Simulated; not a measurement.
# Ru2Sb2, r2SCAN: a self-consistent calculation at fixed positions

Program: an electronic-structure code (development build), plane waves with its own PAW datasets. The cell is a known structure type with other elements put in, at an estimated volume. It was generated, and needn't be a real material.

## Input

Lengths are in Å, energies in eV and positions fractional. Keys for the starting density, mixing and convergence are left out.

```yaml
crystal:
  lattice:
    - [4.21791719, 0.0, 0.0]
    - [-2.1089591, 3.65282476, 0.0]
    - [0.0, 0.0, 5.86685953]
  atoms:
    - { symbol: Ru, position: [0.0, 0.0, 0.0] }
    - { symbol: Ru, position: [0.0, 0.0, 0.5] }
    - { symbol: Sb, position: [0.3333, 0.6667, 0.25] }
    - { symbol: Sb, position: [0.6666, 0.3333, 0.75] }
kpoints:
  mp_grid: { grid: [5, 5, 3], shift: [0.0, 0.0, 0.0] }
magnetization:
  spin_polarized: false
scf:
  occupations: { method: cold, width: 0.032 }
  lower_state_search: "off"
hamiltonian:
  pseudopotentials: { kind: paw }
  xc: r2scan
basis:
  ecutwfc: 500
```

## Result

- Free energy: -24778.9509 eV per cell, -6194.7377 eV per atom (its zero depends on the PAW datasets)
- Energy extrapolated to zero smearing: -24778.9497 eV per cell
- Valence electrons: 62
- k-points at the start of the run: 18
- Spin: not polarised

Electrons near each atom are the smooth valence density's integral over a sphere (radii in Å: Ru 1.40, Sb 1.40). The spheres may overlap, only waves up to 11 Å⁻¹ are summed, and the values aren't ionic charges.

| Atom | Electrons |
|---|---|
| Ru 1 | 14.97 |
| Ru 2 | 14.97 |
| Sb 3 | 13.05 |
| Sb 4 | 13.05 |

Long-wave Fourier components of the smooth valence density, as the integral over the cell of the density times exp(-iG·r), in electrons:

| h k l | d, Å | Re | Im |
|---|---|---|---|
| 0 1 0 | 3.653 | 12.3 | 0.00 |
| 1 0 0 | 3.653 | 12.3 | 0.00 |
| 1 -1 0 | 3.653 | 12.3 | 0.00 |
| 0 1 1 | 3.101 | 15.7 | 0.00 |
| 0 1 -1 | 3.101 | -15.7 | 0.00 |
| 1 0 1 | 3.101 | -15.6 | 0.00 |
| 1 0 -1 | 3.101 | 15.6 | 0.00 |
| 1 -1 1 | 3.101 | 15.6 | 0.00 |
| 1 -1 -1 | 3.101 | -15.6 | 0.00 |
| 0 0 2 | 2.933 | 1.58 | 0.00 |
| 0 1 2 | 2.287 | 21.0 | 0.00 |
| 0 1 -2 | 2.287 | 21.0 | 0.00 |
| 1 0 2 | 2.287 | 21.0 | 0.00 |
| 1 0 -2 | 2.287 | 21.0 | 0.00 |

This state isn't known to be the ground state.
